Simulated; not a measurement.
# Rb2Pd3Se4, PBEsol: a self-consistent calculation at fixed positions

Program: an electronic-structure code (development build), plane waves with its own PAW datasets. The cell is a known structure type with other elements put in, at an estimated volume. It was generated, and needn't be a real material.

## Input

Lengths are in Å, energies in eV and positions fractional. Keys for the starting density, mixing and convergence are left out.

```yaml
crystal:
  lattice:
    - [-3.250021, 5.513338, 0.0]
    - [3.250021, 0.0, 6.764519]
    - [3.250021, 5.513338, 0.0]
  atoms:
    - { symbol: Rb, position: [0.343, 0.686, 0.657] }
    - { symbol: Rb, position: [0.657, 0.314, 0.343] }
    - { symbol: Pd, position: [0.0, 0.0, 0.0] }
    - { symbol: Se, position: [0.29, 0.24, 0.05] }
    - { symbol: Se, position: [0.95, 0.24, 0.71] }
    - { symbol: Se, position: [0.71, 0.76, 0.95] }
    - { symbol: Se, position: [0.05, 0.76, 0.29] }
    - { symbol: Pd, position: [0.0, 0.0, 0.5] }
    - { symbol: Pd, position: [0.5, 0.0, 0.0] }
kpoints:
  mp_grid: { grid: [4, 3, 4], shift: [0.5, 0.5, 0.5] }
magnetization:
  spin_polarized: false
scf:
  occupations: { method: fermi_dirac }
  lower_state_search: "off"
hamiltonian:
  pseudopotentials: { kind: paw }
  xc: pbesol
basis:
  ecutwfc: 420
```

## Result

- Free energy: -48857.1103 eV per cell, -5428.5678 eV per atom (its zero depends on the PAW datasets)
- Energy extrapolated to zero smearing: -48857.1070 eV per cell
- Valence electrons: 136
- k-points at the start of the run: 16
- Spin: not polarised

Electrons near each atom are the smooth valence density's integral over a sphere (radii in Å: Rb 1.40, Pd 1.40, Se 1.40). The spheres may overlap, only waves up to 11 Å⁻¹ are summed, and the values aren't ionic charges.

| Atom | Electrons |
|---|---|
| Rb 1 | 7.44 |
| Rb 2 | 7.44 |
| Pd 3 | 17.39 |
| Se 4 | 15.12 |
| Se 5 | 15.12 |
| Se 6 | 15.12 |
| Se 7 | 15.12 |
| Pd 8 | 17.42 |
| Pd 9 | 17.42 |

Long-wave Fourier components of the smooth valence density, as the integral over the cell of the density times exp(-iG·r), in electrons:

| h k l | d, Å | Re | Im |
|---|---|---|---|
| 0 1 0 | 6.764 | 47.1 | 0.00 |
| 1 0 1 | 5.513 | -32.3 | 0.00 |
| 0 0 1 | 5.174 | 27.6 | 0.00 |
| 0 1 1 | 5.174 | 27.6 | 0.00 |
| 1 0 0 | 5.174 | 27.6 | 0.00 |
| 1 -1 0 | 5.174 | 27.6 | 0.00 |
| 1 1 1 | 4.274 | -20.5 | 0.00 |
| 1 -1 1 | 4.274 | -20.5 | 0.00 |
| 0 1 -1 | 3.512 | 8.03 | 0.00 |
| 0 2 1 | 3.512 | 8.03 | 0.00 |
| 1 1 0 | 3.512 | 8.03 | 0.00 |
| 1 -2 0 | 3.512 | 8.03 | 0.00 |
| 0 2 0 | 3.382 | -15.0 | 0.00 |
| 1 -1 -1 | 3.250 | 42.3 | 0.00 |

This state isn't known to be the ground state.
